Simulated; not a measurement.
# Zn3Sc2, r2SCAN: a self-consistent calculation at fixed positions

Program: an electronic-structure code (development build), plane waves with its own PAW datasets. The cell is a known structure type with other elements put in, at an estimated volume. It was generated, and needn't be a real material.

## Input

Lengths are in Å, energies in eV and positions fractional. Keys for the starting density, mixing and convergence are left out.

```yaml
crystal:
  lattice:
    - [0.0, 3.352492, 0.0]
    - [3.352492, 0.0, 0.0]
    - [1.676246, 1.676246, -7.453422]
  atoms:
    - { symbol: Zn, position: [0.2, 0.2, 0.6] }
    - { symbol: Zn, position: [0.8, 0.8, 0.4] }
    - { symbol: Zn, position: [0.0, 0.0, 0.0] }
    - { symbol: Sc, position: [0.4, 0.4, 0.2] }
    - { symbol: Sc, position: [0.6, 0.6, 0.8] }
kpoints:
  mp_grid: { grid: [6, 6, 3], shift: [0.5, 0.5, 0.5] }
magnetization:
  spin_polarized: false
scf:
  occupations: { method: fermi_dirac }
  lower_state_search: "off"
hamiltonian:
  pseudopotentials: { kind: paw }
  xc: r2scan
basis:
  ecutwfc: 500
```

## Result

- Free energy: -14259.5378 eV per cell, -2851.9076 eV per atom (its zero depends on the PAW datasets)
- Energy extrapolated to zero smearing: -14259.5063 eV per cell
- Valence electrons: 58
- k-points at the start of the run: 33
- Spin: not polarised

Electrons near each atom are the smooth valence density's integral over a sphere (radii in Å: Zn 1.40, Sc 1.40). The spheres may overlap, only waves up to 11 Å⁻¹ are summed, and the values aren't ionic charges.

| Atom | Electrons |
|---|---|
| Zn 1 | 11.33 |
| Zn 2 | 11.33 |
| Zn 3 | 11.46 |
| Sc 4 | 9.60 |
| Sc 5 | 9.60 |

Long-wave Fourier components of the smooth valence density, as its integral over the cell times exp(-iG·r), in electrons:

| h k l | d, Å | Re | Im |
|---|---|---|---|
| 0 0 1 | 7.453 | -0.80 | 0.00 |
| 0 0 2 | 3.727 | 3.25 | 0.00 |
| 0 1 0 | 3.271 | 3.44 | 0.00 |
| 0 1 1 | 3.271 | 3.44 | 0.00 |
| 1 0 0 | 3.271 | 3.44 | 0.00 |
| 1 0 1 | 3.271 | 3.44 | 0.00 |
| 0 1 2 | 2.779 | -1.41 | 0.00 |
| 0 1 -1 | 2.779 | -1.41 | 0.00 |
| 1 0 2 | 2.779 | -1.41 | 0.00 |
| 1 0 -1 | 2.779 | -1.41 | 0.00 |
| 0 0 3 | 2.485 | 3.71 | 0.00 |
| 1 1 1 | 2.371 | 31.7 | 0.00 |
| 1 -1 0 | 2.371 | 31.7 | 0.00 |
| 1 1 0 | 2.259 | -1.40 | 0.00 |

This state isn't known to be the ground state.
